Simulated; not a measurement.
# B2Ru3Er, PBE: a self-consistent calculation at fixed positions

Program: an electronic-structure code (development build), plane waves with its own PAW datasets. The cell matches entry 1510672 of the Crystallography Open Database, at 0.979 times its volume per atom.

## Input

Lengths are in Å, energies in eV and positions fractional. Keys for the starting density, mixing and convergence are left out.

```yaml
crystal:
  lattice:
    - [2.714233, 4.701188, 0.0]
    - [-2.714233, 4.701188, 0.0]
    - [0.0, 0.0, 2.995734]
  atoms:
    - { symbol: B, position: [0.3333, 0.3334, 0.0] }
    - { symbol: B, position: [0.6666, 0.6667, 0.0] }
    - { symbol: Ru, position: [0.5, 0.5, 0.5] }
    - { symbol: Ru, position: [0.5, 0.0, 0.5] }
    - { symbol: Ru, position: [0.0, 0.5, 0.5] }
    - { symbol: Er, position: [0.0, 0.0, 0.0] }
kpoints:
  mp_grid: { grid: [4, 4, 6], shift: [0.0, 0.0, 0.0] }
magnetization:
  spin_polarized: false
scf:
  occupations: { method: fermi_dirac }
  lower_state_search: "off"
hamiltonian:
  pseudopotentials: { kind: paw }
  xc: pbe
basis:
  ecutwfc: 420
```

## Result

- Free energy: -30036.3456 eV per cell, -5006.0576 eV per atom (its zero depends on the PAW datasets)
- Energy extrapolated to zero smearing: -30036.0487 eV per cell
- Valence electrons: 76
- k-points at the start of the run: 28
- Spin: not polarised

Electrons near each atom are the smooth valence density's integral over a sphere (radii in Å: B 1.15, Ru 1.40, Er 1.40). The spheres may overlap, only waves up to 11 Å⁻¹ are summed, and the values aren't ionic charges.

| Atom | Electrons |
|---|---|
| B 1 | 3.25 |
| B 2 | 3.25 |
| Ru 3 | 15.59 |
| Ru 4 | 15.59 |
| Ru 5 | 15.59 |
| Er 6 | 20.13 |

Long-wave Fourier components of the smooth valence density, as its integral over the cell times exp(-iG·r), in electrons:

| h k l | d, Å | Re | Im |
|---|---|---|---|
| 0 1 0 | 4.701 | 3.07 | 0.00 |
| 1 0 0 | 4.701 | 3.07 | 0.00 |
| 1 1 0 | 4.701 | 3.08 | 0.00 |
| 0 0 1 | 2.996 | -11.6 | 0.00 |
| 1 -1 0 | 2.714 | 6.97 | 0.00 |
| 1 2 0 | 2.714 | 6.97 | 0.00 |
| 2 1 0 | 2.714 | 6.97 | 0.00 |
| 0 1 1 | 2.526 | 19.9 | 0.00 |
| 0 1 -1 | 2.526 | 19.9 | 0.00 |
| 1 0 1 | 2.526 | 19.9 | 0.00 |
| 1 0 -1 | 2.526 | 19.9 | 0.00 |
| 1 1 1 | 2.526 | 19.9 | 0.00 |
| 1 1 -1 | 2.526 | 19.9 | 0.00 |
| 0 2 0 | 2.351 | 33.1 | 0.00 |

This state isn't known to be the ground state.
